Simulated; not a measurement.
# SnF4, a composed functional: a self-consistent calculation at fixed positions

Program: an electronic-structure code (development build), plane waves with its own PAW datasets. The cell matches entry 1528582 of the Crystallography Open Database, at 0.979 times its volume per atom.

## Input

Lengths are in Å, energies in eV and positions fractional. Keys for the starting density, mixing and convergence are left out.

```yaml
crystal:
  lattice:
    - [0.0, 4.021845, 0.0]
    - [4.021845, 0.0, 0.0]
    - [2.010922, 2.010922, -3.937436]
  atoms:
    - { symbol: Sn, position: [0.0, 0.0, 0.0] }
    - { symbol: F, position: [0.237, 0.237, 0.526] }
    - { symbol: F, position: [0.763, 0.763, 0.474] }
    - { symbol: F, position: [0.5, 0.0, 0.0] }
    - { symbol: F, position: [0.0, 0.5, 0.0] }
kpoints:
  mp_grid: { grid: [5, 5, 5], shift: [0.0, 0.0, 0.0] }
magnetization:
  spin_polarized: false
scf:
  occupations: { method: methfessel_paxton, width: 0.0106 }
  lower_state_search: "off"
hamiltonian:
  pseudopotentials: { kind: paw }
  xc: { exchange: slater, correlation: pbe }
basis:
  ecutwfc: 420
```

## Result

- Free energy: -8961.2942 eV per cell, -1792.2588 eV per atom (its zero depends on the PAW datasets)
- Energy extrapolated to zero smearing: -8961.2942 eV per cell
- Valence electrons: 42
- k-points at the start of the run: 18
- Spin: not polarised

Electrons near each atom are the smooth valence density's integral over a sphere (radii in Å: Sn 1.40, F 0.96). The spheres may overlap, only waves up to 11 Å⁻¹ are summed, and the values aren't ionic charges.

| Atom | Electrons |
|---|---|
| Sn 1 | 13.11 |
| F 2 | 6.69 |
| F 3 | 6.69 |
| F 4 | 6.73 |
| F 5 | 6.73 |

Long-wave Fourier components of the smooth valence density, as its integral over the cell times exp(-iG·r), in electrons:

| h k l | d, Å | Re | Im |
|---|---|---|---|
| 0 0 1 | 3.937 | 9.55 | 0.00 |
| 0 1 0 | 3.582 | 10.0 | 0.00 |
| 1 0 0 | 3.582 | 10.0 | 0.00 |
| 0 1 1 | 3.582 | 10.0 | 0.00 |
| 1 0 1 | 3.582 | 10.0 | 0.00 |
| 1 1 1 | 2.844 | 7.66 | 0.00 |
| 1 -1 0 | 2.844 | 7.66 | 0.00 |
| 1 1 0 | 2.305 | -11.7 | 0.00 |
| 1 1 2 | 2.305 | -11.7 | 0.00 |
| 1 -1 1 | 2.305 | -11.7 | 0.00 |
| 1 -1 -1 | 2.305 | -11.7 | 0.00 |
| 0 1 -1 | 2.198 | 3.77 | 0.00 |
| 1 0 -1 | 2.198 | 3.77 | 0.00 |
| 0 1 2 | 2.198 | 3.77 | 0.00 |

This state isn't known to be the ground state.
